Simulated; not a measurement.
# CaF6Pd, a composed functional: a self-consistent calculation at fixed positions

Program: an electronic-structure code (development build), plane waves with its own PAW datasets. The cell is disordered. It was generated, and needn't be a real material.

## Input

Lengths are in Å, energies in eV and positions fractional. Keys for the starting density, mixing and convergence are left out.

```yaml
crystal:
  lattice:
    - [4.768699, 0.734038, -0.625523]
    - [0.217554, 4.801221, 0.592015]
    - [1.208141, 0.329037, 5.321875]
  atoms:
    - { symbol: Ca, position: [0.507215, 0.271446, 0.023683] }
    - { symbol: F, position: [0.976949, 0.829783, 0.988812] }
    - { symbol: F, position: [0.966083, 0.454898, 0.189672] }
    - { symbol: F, position: [0.342038, 0.846166, 0.808669] }
    - { symbol: F, position: [0.320651, 0.700228, 0.507864] }
    - { symbol: F, position: [0.27141, 0.318883, 0.512916] }
    - { symbol: F, position: [0.688038, 0.657939, 0.374125] }
    - { symbol: Pd, position: [0.878202, 0.036446, 0.533651] }
kpoints:
  mp_grid: { grid: [4, 4, 4], shift: [0.0, 0.5, 0.5] }
magnetization:
  spin_polarized: false
scf:
  occupations: { method: fermi_dirac }
  lower_state_search: "off"
hamiltonian:
  pseudopotentials: { kind: paw }
  xc: { exchange: rpw86, correlation: lyp }
total_charge: -2
basis:
  ecutwfc: 420
```

## Result

- Free energy: -13731.7989 eV per cell, -1716.4749 eV per atom (its zero depends on the PAW datasets)
- Energy extrapolated to zero smearing: -13731.6638 eV per cell
- Valence electrons: 72
- k-points at the start of the run: 32
- Spin: not polarised

Electrons near each atom are the smooth valence density's integral over a sphere (radii in Å: Ca 1.40, F 0.96, Pd 1.40). The spheres may overlap, only waves up to 11 Å⁻¹ are summed, and the values aren't ionic charges.

| Atom | Electrons |
|---|---|
| Ca 1 | 8.25 |
| F 2 | 6.66 |
| F 3 | 6.66 |
| F 4 | 6.67 |
| F 5 | 6.62 |
| F 6 | 6.64 |
| F 7 | 6.62 |
| Pd 8 | 16.94 |

Long-wave Fourier components of the smooth valence density, as its integral over the cell times exp(-iG·r), in electrons:

| h k l | d, Å | Re | Im |
|---|---|---|---|
| 0 0 1 | 5.356 | -13.8 | -1.19 |
| 1 0 0 | 4.776 | 6.57 | 1.32 |
| 0 1 0 | 4.692 | 6.03 | 4.17 |
| 0 1 1 | 3.881 | -8.29 | 13.3 |
| 1 0 1 | 3.694 | 4.79 | -5.57 |
| 1 1 0 | 3.658 | 9.09 | 7.84 |
| 1 0 -1 | 3.448 | -11.9 | 2.14 |
| 1 1 1 | 3.328 | -9.06 | 14.1 |
| 0 1 -1 | 3.259 | -1.33 | -13.3 |
| 1 -1 0 | 3.104 | 5.97 | 4.72 |
| 1 1 -1 | 2.785 | -4.29 | -7.34 |
| 1 -1 -1 | 2.772 | -7.91 | -20.4 |
| 0 0 2 | 2.678 | 22.2 | -1.39 |
| 1 -1 1 | 2.607 | -13.1 | -23.4 |

This state isn't known to be the ground state.
